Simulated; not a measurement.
# Pt9NiPb6, revPBE: a self-consistent calculation at fixed positions

Program: an electronic-structure code (development build), plane waves with its own PAW datasets. The cell is a crystal's, with a point defect. It was generated, and needn't be a real material.

## Input

Lengths are in Å, energies in eV and positions fractional. Keys for the starting density, mixing and convergence are left out.

```yaml
crystal:
  lattice:
    - [4.146106, 6.993885, 0.032597]
    - [-3.990172, 6.903856, 0.106678]
    - [-0.050829, 0.055172, 5.709592]
  atoms:
    - { symbol: Pt, position: [0.267098, 0.714904, 0.268191] }
    - { symbol: Pt, position: [0.24378, 0.971929, 0.719496] }
    - { symbol: Pt, position: [0.994977, 0.218007, 0.314486] }
    - { symbol: Ni, position: [0.724504, 0.254679, 0.768683] }
    - { symbol: Pt, position: [0.738235, 0.984667, 0.225181] }
    - { symbol: Pt, position: [0.005797, 0.726562, 0.783426] }
    - { symbol: Pt, position: [0.357756, 0.355297, 0.966405] }
    - { symbol: Pt, position: [0.651181, 0.654253, 0.473495] }
    - { symbol: Pt, position: [0.675591, 0.609212, 0.994144] }
    - { symbol: Pt, position: [0.310582, 0.346922, 0.478659] }
    - { symbol: Pb, position: [0.597092, 0.394149, 0.233989] }
    - { symbol: Pb, position: [0.627641, 0.965617, 0.77626] }
    - { symbol: Pb, position: [0.026998, 0.583074, 0.224363] }
    - { symbol: Pb, position: [0.394191, 0.598093, 0.726012] }
    - { symbol: Pb, position: [0.356944, 0.017058, 0.282905] }
    - { symbol: Pb, position: [0.03641, 0.33939, 0.744482] }
kpoints:
  mp_grid: { grid: [3, 3, 3], shift: [0.0, 0.0, 0.5] }
magnetization:
  spin_polarized: false
scf:
  occupations: { method: fermi_dirac }
  lower_state_search: "off"
hamiltonian:
  pseudopotentials: { kind: paw }
  xc: revpbe
basis:
  ecutwfc: 420
```

## Result

- Free energy: -190135.9346 eV per cell, -11883.4959 eV per atom (its zero depends on the PAW datasets)
- Energy extrapolated to zero smearing: -190135.8073 eV per cell
- Valence electrons: 264
- k-points at the start of the run: 14
- Spin: not polarised

Electrons near each atom are the smooth valence density's integral over a sphere (radii in Å: Pt 1.40, Ni 1.38, Pb 1.40). The spheres may overlap, only waves up to 11 Å⁻¹ are summed, and the values aren't ionic charges.

| Atom | Electrons |
|---|---|
| Pt 1 | 16.96 |
| Pt 2 | 16.97 |
| Pt 3 | 16.88 |
| Ni 4 | 17.20 |
| Pt 5 | 16.77 |
| Pt 6 | 16.86 |
| Pt 7 | 17.14 |
| Pt 8 | 16.93 |
| Pt 9 | 17.02 |
| Pt 10 | 17.11 |
| Pb 11 | 12.37 |
| Pb 12 | 12.08 |
| Pb 13 | 12.21 |
| Pb 14 | 12.39 |
| Pb 15 | 12.18 |
| Pb 16 | 12.17 |

Long-wave Fourier components of the smooth valence density, as its integral over the cell times exp(-iG·r), in electrons:

| h k l | d, Å | Re | Im |
|---|---|---|---|
| 1 0 0 | 7.089 | -17.3 | -5.73 |
| 0 1 0 | 6.951 | -24.6 | -2.32 |
| 1 1 0 | 6.947 | 1.54 | 1.30 |
| 0 0 1 | 5.708 | -2.86 | 1.12 |
| 0 1 1 | 4.468 | -4.04 | 3.83 |
| 1 0 -1 | 4.459 | -2.03 | 14.7 |
| 1 1 1 | 4.454 | 0.95 | 20.4 |
| 1 0 1 | 4.434 | -3.94 | 16.7 |
| 1 1 -1 | 4.367 | 3.96 | 15.4 |
| 0 1 -1 | 4.357 | -8.92 | 2.06 |
| 1 -1 0 | 4.067 | 6.27 | 5.09 |
| 2 1 0 | 4.064 | -5.71 | -0.17 |
| 1 2 0 | 3.986 | -7.42 | -8.61 |
| 2 0 0 | 3.545 | -30.0 | -12.7 |

This state isn't known to be the ground state.
